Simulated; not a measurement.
# YbF6Rb2, PBE: a self-consistent calculation at fixed positions

Program: an electronic-structure code (development build), plane waves with its own PAW datasets. The cell is a known structure type with other elements put in, then strained and with its atoms displaced. It was generated, and needn't be a real material.

## Input

Lengths are in Å, energies in eV and positions fractional. Keys for the starting density, mixing and convergence are left out.

```yaml
crystal:
  lattice:
    - [6.099105, 0.002449, -0.000409]
    - [-3.047431, 5.279865, -0.003515]
    - [-0.000321, -0.003372, 4.794207]
  atoms:
    - { symbol: Yb, position: [0.988076, 0.98908, 0.988605] }
    - { symbol: F, position: [0.147695, 0.816317, 0.188224] }
    - { symbol: F, position: [0.173634, 0.346341, 0.228852] }
    - { symbol: F, position: [0.648155, 0.845446, 0.210855] }
    - { symbol: F, position: [0.829766, 0.178305, 0.784716] }
    - { symbol: F, position: [0.308112, 0.152992, 0.789697] }
    - { symbol: F, position: [0.839353, 0.665118, 0.802756] }
    - { symbol: Rb, position: [0.323452, 0.652872, 0.675599] }
    - { symbol: Rb, position: [0.671321, 0.322224, 0.29244] }
kpoints:
  mp_grid: { grid: [4, 4, 4], shift: [0.0, 0.0, 0.5] }
magnetization:
  spin_polarized: false
scf:
  occupations: { method: fermi_dirac }
  lower_state_search: "off"
hamiltonian:
  pseudopotentials: { kind: paw }
  xc: pbe
basis:
  ecutwfc: 420
```

## Result

- Free energy: -25188.1951 eV per cell, -2798.6883 eV per atom (its zero depends on the PAW datasets)
- Energy extrapolated to zero smearing: -25187.9994 eV per cell
- Valence electrons: 84
- k-points at the start of the run: 32
- Spin: not polarised

Electrons near each atom are the smooth valence density's integral over a sphere (radii in Å: Yb 1.40, F 0.96, Rb 1.40). The spheres may overlap, only waves up to 11 Å⁻¹ are summed, and the values aren't ionic charges.

| Atom | Electrons |
|---|---|
| Yb 1 | 22.74 |
| F 2 | 6.70 |
| F 3 | 6.65 |
| F 4 | 6.67 |
| F 5 | 6.68 |
| F 6 | 6.72 |
| F 7 | 6.74 |
| Rb 8 | 7.47 |
| Rb 9 | 7.46 |

Long-wave Fourier components of the smooth valence density, as its integral over the cell times exp(-iG·r), in electrons:

| h k l | d, Å | Re | Im |
|---|---|---|---|
| 1 0 0 | 5.284 | 21.6 | 0.79 |
| 0 1 0 | 5.281 | 19.5 | 1.23 |
| 1 -1 0 | 5.280 | 18.2 | 0.99 |
| 0 0 1 | 4.794 | 25.3 | 0.97 |
| 0 1 -1 | 3.552 | 19.3 | 0.80 |
| 1 0 -1 | 3.552 | 22.5 | -0.48 |
| 1 -1 1 | 3.550 | 23.2 | -0.14 |
| 1 0 1 | 3.549 | 20.0 | 4.97 |
| 1 -1 -1 | 3.548 | 17.3 | -5.02 |
| 0 1 1 | 3.547 | 23.1 | 4.13 |
| 1 1 0 | 3.050 | 13.7 | 3.40 |
| 2 -1 0 | 3.050 | 14.2 | -3.91 |
| 1 -2 0 | 3.048 | 13.6 | -1.56 |
| 2 0 0 | 2.642 | -3.80 | 0.44 |

This state isn't known to be the ground state.
